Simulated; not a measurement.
# Li2Be2P2, a composed functional: a self-consistent calculation at fixed positions

Program: an electronic-structure code (development build), plane waves with its own PAW datasets. The cell is a crystal's, with a point defect. It was generated, and needn't be a real material.

## Input

Lengths are in Å, energies in eV and positions fractional. Keys for the starting density, mixing and convergence are left out.

```yaml
crystal:
  lattice:
    - [3.598327, -0.019597, 0.013242]
    - [-0.019597, 3.617268, 0.009672]
    - [0.022083, 0.01613, 5.940284]
  atoms:
    - { symbol: Li, position: [0.977827, 0.062394, 0.027556] }
    - { symbol: Be, position: [0.456478, 0.502256, 0.006559] }
    - { symbol: Li, position: [0.494355, 0.9558, 0.671814] }
    - { symbol: Be, position: [0.974092, 0.482718, 0.332274] }
    - { symbol: P, position: [0.560145, 0.998925, 0.217043] }
    - { symbol: P, position: [0.993423, 0.512483, 0.795388] }
kpoints:
  mp_grid: { grid: [5, 5, 3], shift: [0.0, 0.5, 0.0] }
magnetization:
  spin_polarized: false
scf:
  occupations: { method: fermi_dirac, width: 0.0863 }
  lower_state_search: "off"
hamiltonian:
  pseudopotentials: { kind: paw }
  xc: { exchange: r2scan, correlation: pbesol }
basis:
  ecutwfc: 500
```

## Result

- Free energy: -2122.7766 eV per cell, -353.7961 eV per atom (its zero depends on the PAW datasets)
- Energy extrapolated to zero smearing: -2122.7650 eV per cell
- Valence electrons: 20
- k-points at the start of the run: 38
- Spin: not polarised

Electrons near each atom are the smooth valence density's integral over a sphere (radii in Å: Li 1.40, Be 1.31, P 1.39). The spheres may overlap, only waves up to 11 Å⁻¹ are summed, and the values aren't ionic charges.

| Atom | Electrons |
|---|---|
| Li 1 | 4.21 |
| Be 2 | 2.30 |
| Li 3 | 2.77 |
| Be 4 | 1.34 |
| P 5 | 4.84 |
| P 6 | 4.76 |

Long-wave Fourier components of the smooth valence density, as the integral over the cell of the density times exp(-iG·r), in electrons:

| h k l | d, Å | Re | Im |
|---|---|---|---|
| 0 0 1 | 5.940 | 4.06 | 0.56 |
| 0 1 0 | 3.617 | 2.50 | -0.13 |
| 1 0 0 | 3.598 | 0.19 | 1.18 |
| 0 1 1 | 3.097 | -0.46 | -3.09 |
| 1 0 1 | 3.088 | 3.03 | 1.67 |
| 0 1 -1 | 3.082 | 1.17 | 1.23 |
| 1 0 -1 | 3.067 | 1.34 | -1.04 |
| 0 0 2 | 2.970 | -2.07 | -1.55 |
| 1 -1 0 | 2.565 | -2.30 | 1.73 |
| 1 1 0 | 2.537 | -1.96 | -0.48 |
| 1 -1 1 | 2.356 | 2.19 | -0.75 |
| 1 -1 -1 | 2.353 | 1.79 | 2.35 |
| 1 1 1 | 2.341 | 2.72 | -1.57 |
| 1 1 -1 | 2.326 | 1.54 | 1.56 |

This state isn't known to be the ground state.
